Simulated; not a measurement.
# SnLiMgPd, PBE: a self-consistent calculation at fixed positions

Program: an electronic-structure code (development build), plane waves with its own PAW datasets. The cell matches entry 7221473 of the Crystallography Open Database, at 1.003 times its volume per atom.

## Input

Lengths are in Å, energies in eV and positions fractional. Keys for the starting density, mixing and convergence are left out.

```yaml
crystal:
  lattice:
    - [0.0, 3.21352, 3.21352]
    - [3.21352, 0.0, 3.21352]
    - [3.21352, 3.21352, 0.0]
  atoms:
    - { symbol: Sn, position: [0.0, 0.0, 0.0] }
    - { symbol: Li, position: [0.75, 0.75, 0.75] }
    - { symbol: Mg, position: [0.5, 0.5, 0.5] }
    - { symbol: Pd, position: [0.25, 0.25, 0.25] }
kpoints:
  mp_grid: { grid: [5, 5, 5], shift: [0.0, 0.0, 0.0] }
magnetization:
  spin_polarized: false
scf:
  occupations: { method: fermi_dirac }
  lower_state_search: "off"
hamiltonian:
  pseudopotentials: { kind: paw }
  xc: pbe
basis:
  ecutwfc: 420
```

## Result

- Free energy: -15127.9018 eV per cell, -3781.9754 eV per atom (its zero depends on the PAW datasets)
- Energy extrapolated to zero smearing: -15127.8868 eV per cell
- Valence electrons: 45
- k-points at the start of the run: 10
- Spin: not polarised

Electrons near each atom are the smooth valence density's integral over a sphere (radii in Å: Sn 1.40, Li 1.40, Mg 1.40, Pd 1.40). The spheres may overlap, only waves up to 11 Å⁻¹ are summed, and the values aren't ionic charges.

| Atom | Electrons |
|---|---|
| Sn 1 | 12.38 |
| Li 2 | 2.89 |
| Mg 3 | 9.04 |
| Pd 4 | 17.41 |

Long-wave Fourier components of the smooth valence density, as its integral over the cell times exp(-iG·r), in electrons:

| h k l | d, Å | Re | Im |
|---|---|---|---|
| 0 0 1 | 3.711 | 1.85 | -11.4 |
| 0 1 0 | 3.711 | 1.85 | -11.4 |
| 1 0 0 | 3.711 | 1.85 | -11.4 |
| 1 1 1 | 3.711 | 1.85 | 11.4 |
| 0 1 1 | 3.213 | 1.72 | 0.00 |
| 1 0 1 | 3.213 | 1.72 | 0.00 |
| 1 1 0 | 3.213 | 1.72 | 0.00 |
| 0 1 -1 | 2.272 | 22.6 | 0.00 |
| 1 0 -1 | 2.272 | 22.6 | 0.00 |
| 1 1 2 | 2.272 | 22.6 | 0.00 |
| 1 2 1 | 2.272 | 22.6 | 0.00 |
| 1 -1 0 | 2.272 | 22.6 | 0.00 |
| 2 1 1 | 2.272 | 22.6 | 0.00 |
| 0 1 2 | 1.938 | -0.66 | 5.52 |

This state isn't known to be the ground state.
